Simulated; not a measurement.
# HfNaO4, PBE: a self-consistent calculation at fixed positions

Program: an electronic-structure code (development build), plane waves with its own PAW datasets. The cell is a known structure type with other elements put in, at an estimated volume. It was generated, and needn't be a real material.

## Input

Lengths are in Å, energies in eV and positions fractional. Keys for the starting density, mixing and convergence are left out.

```yaml
crystal:
  lattice:
    - [1.914735, 3.316415, 0.0]
    - [-1.914735, 3.316415, 0.0]
    - [0.0, -2.210943, 5.701272]
  atoms:
    - { symbol: Hf, position: [0.0, 0.0, 0.0] }
    - { symbol: Na, position: [0.5, 0.5, 0.5] }
    - { symbol: O, position: [0.1069, 0.1069, 0.3207] }
    - { symbol: O, position: [0.8931, 0.8931, 0.6793] }
    - { symbol: O, position: [0.3488, 0.3488, 0.0464] }
    - { symbol: O, position: [0.6512, 0.6512, 0.9536] }
kpoints:
  mp_grid: { grid: [6, 6, 3], shift: [0.0, 0.0, 0.0] }
magnetization:
  spin_polarized: false
scf:
  occupations: { method: fermi_dirac, width: 0.0411 }
  lower_state_search: "off"
hamiltonian:
  pseudopotentials: { kind: paw }
  xc: pbe
basis:
  ecutwfc: 420
```

## Result

- Free energy: -19475.5757 eV per cell, -3245.9293 eV per atom (its zero depends on the PAW datasets)
- Energy extrapolated to zero smearing: -19475.5540 eV per cell
- Valence electrons: 59
- k-points at the start of the run: 34
- Spin: not polarised

Electrons near each atom are the smooth valence density's integral over a sphere (radii in Å: Hf 1.40, Na 1.40, O 0.95). The spheres may overlap, only waves up to 11 Å⁻¹ are summed, and the values aren't ionic charges.

| Atom | Electrons |
|---|---|
| Hf 1 | 24.98 |
| Na 2 | 8.37 |
| O 3 | 5.62 |
| O 4 | 5.62 |
| O 5 | 5.56 |
| O 6 | 5.56 |

Long-wave Fourier components of the smooth valence density, as its integral over the cell times exp(-iG·r), in electrons:

| h k l | d, Å | Re | Im |
|---|---|---|---|
| 0 0 1 | 5.701 | 20.4 | 0.00 |
| 0 1 0 | 3.256 | 13.2 | 0.00 |
| 1 0 0 | 3.256 | 13.2 | 0.00 |
| 1 1 -1 | 3.256 | 13.2 | 0.00 |
| 1 1 0 | 3.092 | 23.6 | 0.00 |
| 0 1 -1 | 3.092 | 23.6 | 0.00 |
| 1 0 -1 | 3.092 | 23.6 | 0.00 |
| 0 0 2 | 2.851 | 24.8 | 0.00 |
| 0 1 1 | 2.621 | 8.54 | 0.00 |
| 1 0 1 | 2.621 | 8.54 | 0.00 |
| 1 1 -2 | 2.621 | 8.54 | 0.00 |
| 1 1 1 | 2.381 | 1.14 | 0.00 |
| 0 1 -2 | 2.381 | 1.14 | 0.00 |
| 1 0 -2 | 2.381 | 1.14 | 0.00 |

This state isn't known to be the ground state.
